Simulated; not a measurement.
# Cl6P2Hg2, PBE0: a self-consistent calculation at fixed positions

Program: an electronic-structure code (development build), plane waves with its own PAW datasets. The cell is a known structure type with other elements put in, at an estimated volume. It was generated, and needn't be a real material.

## Input

Lengths are in Å, energies in eV and positions fractional. Keys for the starting density, mixing and convergence are left out.

```yaml
crystal:
  lattice:
    - [3.401902, 5.892265, 0.0]
    - [-3.401902, 5.892265, 0.0]
    - [-3.401902, 1.964084, 5.736785]
  atoms:
    - { symbol: Cl, position: [0.665, 0.085, 0.75] }
    - { symbol: Cl, position: [0.25, 0.915, 0.75] }
    - { symbol: Cl, position: [0.835, 0.5, 0.75] }
    - { symbol: Cl, position: [0.75, 0.085, 0.25] }
    - { symbol: Cl, position: [0.335, 0.915, 0.25] }
    - { symbol: Cl, position: [0.165, 0.5, 0.25] }
    - { symbol: P, position: [0.0, 0.0, 0.0] }
    - { symbol: P, position: [0.5, 0.0, 0.5] }
    - { symbol: Hg, position: [0.25, 0.5, 0.75] }
    - { symbol: Hg, position: [0.75, 0.5, 0.25] }
kpoints:
  mp_grid: { grid: [2, 2, 2], shift: [0, 0, 0] }
magnetization:
  spin_polarized: false
scf:
  occupations: { method: fermi_dirac }
hamiltonian:
  pseudopotentials: { kind: paw }
  xc: pbe0
basis:
  ecutwfc: 420
```

## Result

The hybrid ran on the mesh above. Its free energy and density were then corrected to a 3×4×3 mesh, by adding the change that a PBE run showed between the two meshes.

- Free energy: -35621.1967 eV per cell, -3562.1197 eV per atom (its zero depends on the PAW datasets)
- Valence electrons: 92
- k-points at the start of the run: 4
- Spin: not polarised

Electrons near each atom are the smooth valence density's integral over a sphere (radii in Å: Cl 1.28, P 1.39, Hg 1.40). The spheres may overlap, only waves up to 11 Å⁻¹ are summed, and the values aren't ionic charges.

| Atom | Electrons |
|---|---|
| Cl 1 | 6.17 |
| Cl 2 | 6.17 |
| Cl 3 | 6.17 |
| Cl 4 | 6.17 |
| Cl 5 | 6.17 |
| Cl 6 | 6.17 |
| P 7 | 3.98 |
| P 8 | 3.98 |
| Hg 9 | 18.49 |
| Hg 10 | 18.49 |

Long-wave Fourier components of the smooth valence density, as its integral over the cell times exp(-iG·r), in electrons:

| h k l | d, Å | Re | Im |
|---|---|---|---|
| 1 1 1 | 4.862 | -19.1 | 0.00 |
| 0 1 0 | 4.862 | -19.1 | 0.00 |
| 1 0 -1 | 4.862 | -19.1 | 0.00 |
| 1 0 1 | 3.475 | 25.9 | 0.00 |
| 0 1 2 | 3.475 | 25.9 | 0.00 |
| 1 1 -1 | 3.475 | 25.9 | 0.00 |
| 1 -1 -1 | 3.402 | 21.4 | 0.00 |
| 1 2 1 | 3.402 | 21.4 | 0.00 |
| 2 1 0 | 3.402 | 21.4 | 0.00 |
| 1 2 2 | 2.926 | -12.6 | 0.00 |
| 1 -1 0 | 2.926 | -12.6 | 0.00 |
| 1 -1 -2 | 2.926 | 12.6 | 0.00 |
| 2 1 1 | 2.926 | 12.6 | 0.00 |
| 1 2 0 | 2.926 | 12.6 | 0.00 |

This state isn't known to be the ground state.
